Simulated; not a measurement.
# Rh2O4, r2SCAN +U: a self-consistent calculation at fixed positions

Program: an electronic-structure code (development build), plane waves with its own PAW datasets. The cell is a known structure type with other elements put in, at an estimated volume. It was generated, and needn't be a real material.

## Input

Lengths are in Å, energies in eV and positions fractional. Keys for the starting density, mixing and convergence are left out.

```yaml
crystal:
  lattice:
    - [4.67051153, 0.0, 0.0]
    - [0.0, 4.67051153, 0.0]
    - [0.0, 0.0, 3.07016859]
  atoms:
    - { symbol: Rh, position: [0.0, 0.0, 0.0], spin: 5.0 }
    - { symbol: Rh, position: [0.5, 0.5, 0.5], spin: 5.0 }
    - { symbol: O, position: [0.304, 0.304, 0.0] }
    - { symbol: O, position: [0.696, 0.696, 0.0] }
    - { symbol: O, position: [0.804, 0.196, 0.5] }
    - { symbol: O, position: [0.196, 0.804, 0.5] }
kpoints:
  mp_grid: { grid: [4, 4, 6], shift: [0.0, 0.0, 0.0] }
magnetization:
  spin_polarized: true
scf:
  occupations: { method: fermi_dirac }
hamiltonian:
  pseudopotentials: { kind: paw }
  xc: r2scan
  hubbard:
    projectors: all-electron-ortho-atomic
    sites: [{ species: Rh, l: d, u_eff: 1.88 }]
basis:
  ecutwfc: 500
```

## Result

- Free energy: -15097.2816 eV per cell, -2516.2136 eV per atom (its zero depends on the PAW datasets)
- Energy extrapolated to zero smearing: -15097.2564 eV per cell
- Valence electrons: 58
- k-points at the start of the run: 24
- Spin: collinear
- Total spin moment of the cell: about 1.9 μB

Electrons near each atom are the smooth valence density's integral over a sphere (radii in Å: Rh 1.40, O 0.95). The spheres may overlap, only waves up to 11 Å⁻¹ are summed, and the values aren't ionic charges. The spin moments are the program's own, from other spheres that don't overlap.

| Atom | Electrons | Spin moment, μB |
|---|---|---|
| Rh 1 | 16.64 | 0.38 |
| Rh 2 | 16.64 | 0.38 |
| O 3 | 5.66 | 0.23 |
| O 4 | 5.66 | 0.23 |
| O 5 | 5.66 | 0.23 |
| O 6 | 5.66 | 0.23 |

Long-wave Fourier components of the smooth valence density, as its integral over the cell times exp(-iG·r), in electrons:

| h k l | d, Å | Re | Im |
|---|---|---|---|
| 1 1 0 | 3.303 | 24.5 | 0.00 |
| 1 -1 0 | 3.303 | 24.5 | 0.00 |
| 0 1 1 | 2.566 | 13.0 | 0.00 |
| 0 1 -1 | 2.566 | 13.0 | 0.00 |
| 1 0 1 | 2.566 | 13.0 | 0.00 |
| 1 0 -1 | 2.566 | 13.0 | 0.00 |
| 0 2 0 | 2.335 | 5.34 | 0.00 |
| 2 0 0 | 2.335 | 5.34 | 0.00 |
| 1 1 1 | 2.249 | -12.2 | 0.00 |
| 1 1 -1 | 2.249 | -12.2 | 0.00 |
| 1 -1 1 | 2.249 | 12.2 | 0.00 |
| 1 -1 -1 | 2.249 | 12.2 | 0.00 |
| 1 2 0 | 2.089 | 7.52 | 0.00 |
| 1 -2 0 | 2.089 | -7.52 | 0.00 |

This state isn't known to be the ground state.
